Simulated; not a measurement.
# Ca4Au4Pb2, r2SCAN: a self-consistent calculation at fixed positions

Program: an electronic-structure code (development build), plane waves with its own PAW datasets. The cell is strained, with displaced atoms. It was generated, and needn't be a real material.

## Input

Lengths are in Å, energies in eV and positions fractional. Keys for the starting density, mixing and convergence are left out.

```yaml
crystal:
  lattice:
    - [8.317863, 0.120138, 0.089334]
    - [0.120138, 8.239816, 0.05685]
    - [0.042516, 0.027056, 3.972126]
  atoms:
    - { symbol: Ca, position: [0.197017, 0.663506, 0.433475] }
    - { symbol: Ca, position: [0.330954, 0.150379, 0.455727] }
    - { symbol: Ca, position: [0.763304, 0.327004, 0.484564] }
    - { symbol: Ca, position: [0.66005, 0.833494, 0.511332] }
    - { symbol: Au, position: [0.595445, 0.097654, 0.023278] }
    - { symbol: Au, position: [0.832881, 0.631267, 0.00509] }
    - { symbol: Au, position: [0.382272, 0.847069, 0.987543] }
    - { symbol: Au, position: [0.100829, 0.349902, 0.938657] }
    - { symbol: Pb, position: [0.980033, 0.007883, 0.025249] }
    - { symbol: Pb, position: [0.494499, 0.497416, 0.906859] }
kpoints:
  mp_grid: { grid: [2, 3, 5], shift: [0.0, 0.5, 0.0] }
magnetization:
  spin_polarized: false
scf:
  occupations: { method: fermi_dirac }
  lower_state_search: "off"
hamiltonian:
  pseudopotentials: { kind: paw }
  xc: r2scan
basis:
  ecutwfc: 500
```

## Result

- Free energy: -83788.7090 eV per cell, -8378.8709 eV per atom (its zero depends on the PAW datasets)
- Energy extrapolated to zero smearing: -83788.6057 eV per cell
- Valence electrons: 144
- k-points at the start of the run: 16
- Spin: not polarised

Electrons near each atom are the smooth valence density's integral over a sphere (radii in Å: Ca 1.40, Au 1.40, Pb 1.40). The spheres may overlap, only waves up to 11 Å⁻¹ are summed, and the values aren't ionic charges.

| Atom | Electrons |
|---|---|
| Ca 1 | 8.37 |
| Ca 2 | 8.40 |
| Ca 3 | 8.37 |
| Ca 4 | 8.47 |
| Au 5 | 17.94 |
| Au 6 | 17.82 |
| Au 7 | 17.93 |
| Au 8 | 17.78 |
| Pb 9 | 11.96 |
| Pb 10 | 12.06 |

Long-wave Fourier components of the smooth valence density, as its integral over the cell times exp(-iG·r), in electrons:

| h k l | d, Å | Re | Im |
|---|---|---|---|
| 1 0 0 | 8.314 | -10.3 | 4.31 |
| 0 1 0 | 8.237 | 3.13 | 2.40 |
| 1 1 0 | 5.937 | -16.8 | -7.65 |
| 1 -1 0 | 5.769 | -13.0 | 4.77 |
| 2 0 0 | 4.157 | 3.96 | -0.86 |
| 0 2 0 | 4.118 | 0.95 | -2.33 |
| 0 0 1 | 3.971 | 47.4 | 2.91 |
| 2 1 0 | 3.755 | -15.0 | -8.81 |
| 1 2 0 | 3.733 | 11.9 | 8.70 |
| 2 -1 0 | 3.669 | 32.8 | 9.69 |
| 1 -2 0 | 3.649 | -17.8 | 4.10 |
| 1 0 1 | 3.613 | 3.03 | 0.90 |
| 0 1 1 | 3.596 | 4.97 | -6.55 |
| 0 1 -1 | 3.559 | 0.32 | 11.8 |

This state isn't known to be the ground state.
